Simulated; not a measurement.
# TlBr, r2SCAN: a self-consistent calculation at fixed positions

Program: an electronic-structure code (development build), plane waves with its own PAW datasets. The cell is a slab in vacuum. It was generated, and needn't be a real material.

## Input

Lengths are in Å, energies in eV and positions fractional. Keys for the starting density, mixing and convergence are left out.

```yaml
crystal:
  lattice:
    - [4.031536, 0.0, 0.0]
    - [-0.070608, 3.926182, 0.0]
    - [0.0, 0.0, 18.95391394]
  atoms:
    - { symbol: Tl, position: [0.063612, 0.071632, 0.44845619] }
    - { symbol: Br, position: [0.413041, 0.493426, 0.55154381] }
kpoints:
  mp_grid: { grid: [5, 5, 1], shift: [0.0, 0.0, 0.0] }
magnetization:
  spin_polarized: false
scf:
  occupations: { method: fermi_dirac, width: 0.0528 }
  lower_state_search: "off"
hamiltonian:
  pseudopotentials: { kind: paw }
  xc: r2scan
efield:
  axis: 3
  dipole_correction: true
basis:
  ecutwfc: 500
```

## Result

- Free energy: -14252.6146 eV per cell, -7126.3073 eV per atom (its zero depends on the PAW datasets)
- Energy extrapolated to zero smearing: -14252.6146 eV per cell
- Valence electrons: 20
- k-points at the start of the run: 13
- Spin: not polarised

Electrons near each atom are the smooth valence density's integral over a sphere (radii in Å: Tl 1.40, Br 1.40). The spheres may overlap, only waves up to 11 Å⁻¹ are summed, and the values aren't ionic charges.

| Atom | Electrons |
|---|---|
| Tl 1 | 11.12 |
| Br 2 | 6.00 |

Long-wave Fourier components of the smooth valence density, as its integral over the cell times exp(-iG·r), in electrons:

| h k l | d, Å | Re | Im |
|---|---|---|---|
| 0 0 1 | 18.954 | -18.6 | -1.79 |
| 0 0 2 | 9.477 | 14.7 | 3.27 |
| 0 0 3 | 6.318 | -9.45 | -4.23 |
| 0 0 4 | 4.739 | 3.99 | 4.60 |
| 1 0 0 | 4.031 | 4.49 | -5.68 |
| 1 0 1 | 3.943 | -4.57 | 1.56 |
| 1 0 -1 | 3.943 | -3.82 | 9.04 |
| 0 1 0 | 3.926 | 3.62 | -3.94 |
| 0 1 1 | 3.845 | -4.52 | -0.10 |
| 0 1 -1 | 3.845 | -2.27 | 7.47 |
| 0 0 5 | 3.791 | 0.62 | -4.41 |
| 1 0 2 | 3.709 | 4.10 | 2.48 |
| 1 0 -2 | 3.709 | 2.67 | -11.0 |
| 0 1 2 | 3.627 | 4.80 | 3.85 |

This state isn't known to be the ground state.
